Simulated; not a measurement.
# Gd2Pd2, LDA +U: a self-consistent calculation at fixed positions

Program: an electronic-structure code (development build), plane waves with its own PAW datasets. The cell is strained, with displaced atoms. It was generated, and needn't be a real material.

## Input

Lengths are in Å, energies in eV and positions fractional. Keys for the starting density, mixing and convergence are left out.

```yaml
crystal:
  lattice:
    - [3.713977, -0.048073, 0.081753]
    - [1.924864, -5.338599, 0.05286]
    - [-0.099522, 0.010332, -4.502373]
  atoms:
    - { symbol: Gd, position: [0.140034, 0.705173, 0.792376], spin: 7.0 }
    - { symbol: Gd, position: [0.892859, 0.277108, 0.25605], spin: 7.0 }
    - { symbol: Pd, position: [0.433035, 0.168423, 0.730738], spin: 1.0 }
    - { symbol: Pd, position: [0.561141, 0.814556, 0.25532], spin: 1.0 }
kpoints:
  mp_grid: { grid: [5, 4, 4], shift: [0.0, 0.0, 0.5] }
magnetization:
  spin_polarized: true
  magnetic_field: -111.05
scf:
  occupations: { method: fermi_dirac, width: 0.0381 }
hamiltonian:
  pseudopotentials: { kind: paw }
  xc: lda
  hubbard:
    projectors: all-electron-ortho-atomic
    sites:
      - { species: Gd, l: f, u: 6.13, j: 0.93 }
      - { species: Pd, l: d, u: 2.08, j: 0.41 }
basis:
  ecutwfc: 420
```

## Result

- Free energy: -31944.6871 eV per cell, -7986.1718 eV per atom (its zero depends on the PAW datasets)
- Energy extrapolated to zero smearing: -31944.6811 eV per cell
- Valence electrons: 72
- k-points at the start of the run: 40
- Spin: collinear
- Total spin moment of the cell: about -14.8 μB

Electrons near each atom are the smooth valence density's integral over a sphere (radii in Å: Gd 1.40, Pd 1.40). The spheres may overlap, only waves up to 11 Å⁻¹ are summed, and the values aren't ionic charges. The spin moments are the program's own, from other spheres that don't overlap.

| Atom | Electrons | Spin moment, μB |
|---|---|---|
| Gd 1 | 15.75 | -7.08 |
| Gd 2 | 15.75 | -7.09 |
| Pd 3 | 17.42 | 0.00 |
| Pd 4 | 17.43 | 0.00 |

Long-wave Fourier components of the smooth valence density, as its integral over the cell times exp(-iG·r), in electrons:

| h k l | d, Å | Re | Im |
|---|---|---|---|
| 0 1 0 | 5.313 | 7.25 | 0.37 |
| 0 0 1 | 4.499 | 0.79 | -0.57 |
| 1 1 0 | 3.531 | -7.49 | -2.02 |
| 1 0 0 | 3.475 | -7.36 | -2.16 |
| 0 1 -1 | 3.440 | -2.65 | 4.28 |
| 0 1 1 | 3.427 | -0.73 | 4.37 |
| 1 1 -1 | 2.838 | 33.6 | 2.30 |
| 1 0 -1 | 2.805 | -19.1 | -0.40 |
| 1 1 1 | 2.721 | -27.2 | 1.48 |
| 1 0 1 | 2.699 | 23.9 | -3.07 |
| 0 2 0 | 2.657 | -29.3 | -3.22 |
| 1 2 0 | 2.595 | -12.1 | 0.50 |
| 1 -1 0 | 2.530 | -15.7 | 2.38 |
| 0 2 -1 | 2.291 | -21.3 | -2.98 |

This state isn't known to be the ground state.
